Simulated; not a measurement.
# W4Cu2, PBEsol: a self-consistent calculation at fixed positions

Program: an electronic-structure code (development build), plane waves with its own PAW datasets. The cell is a known structure type with other elements put in, at an estimated volume. It was generated, and needn't be a real material.

## Input

Lengths are in Å, energies in eV and positions fractional. Keys for the starting density, mixing and convergence are left out.

```yaml
crystal:
  lattice:
    - [3.583062, 0.0, 0.0]
    - [0.0, 3.583062, 0.0]
    - [0.0, 0.0, 7.180633]
  atoms:
    - { symbol: W, position: [0.0, 0.0, 0.0] }
    - { symbol: W, position: [0.5, 0.5, 0.0] }
    - { symbol: W, position: [0.5, 0.0, 0.643] }
    - { symbol: W, position: [0.0, 0.5, 0.357] }
    - { symbol: Cu, position: [0.5, 0.0, 0.28] }
    - { symbol: Cu, position: [0.0, 0.5, 0.72] }
kpoints:
  mp_grid: { grid: [5, 5, 3], shift: [0.5, 0.5, 0.0] }
magnetization:
  spin_polarized: false
scf:
  occupations: { method: fermi_dirac, width: 0.0499 }
  lower_state_search: "off"
hamiltonian:
  pseudopotentials: { kind: paw }
  xc: pbesol
basis:
  ecutwfc: 420
```

## Result

- Free energy: -54199.8845 eV per cell, -9033.3141 eV per atom (its zero depends on the PAW datasets)
- Energy extrapolated to zero smearing: -54199.8608 eV per cell
- Valence electrons: 94
- k-points at the start of the run: 12
- Spin: not polarised

Electrons near each atom are the smooth valence density's integral over a sphere (radii in Å: W 1.40, Cu 1.40). The spheres may overlap, only waves up to 11 Å⁻¹ are summed, and the values aren't ionic charges.

| Atom | Electrons |
|---|---|
| W 1 | 12.86 |
| W 2 | 12.86 |
| W 3 | 12.16 |
| W 4 | 12.16 |
| Cu 5 | 19.19 |
| Cu 6 | 19.19 |

Long-wave Fourier components of the smooth valence density, as its integral over the cell times exp(-iG·r), in electrons:

| h k l | d, Å | Re | Im |
|---|---|---|---|
| 0 0 1 | 7.181 | 2.61 | 0.00 |
| 0 0 2 | 3.590 | -15.3 | 0.00 |
| 0 1 1 | 3.206 | 0.00 | -17.2 |
| 0 1 -1 | 3.206 | 0.00 | 17.2 |
| 1 0 1 | 3.206 | 0.00 | 17.2 |
| 1 0 -1 | 3.206 | 0.00 | -17.2 |
| 0 1 2 | 2.536 | 0.00 | -1.44 |
| 0 1 -2 | 2.536 | 0.00 | 1.44 |
| 1 0 2 | 2.536 | 0.00 | 1.44 |
| 1 0 -2 | 2.536 | 0.00 | -1.44 |
| 1 1 0 | 2.534 | -26.5 | 0.00 |
| 1 -1 0 | 2.534 | -26.5 | 0.00 |
| 0 0 3 | 2.393 | 34.1 | 0.00 |
| 1 1 1 | 2.389 | 22.1 | 0.00 |

This state isn't known to be the ground state.
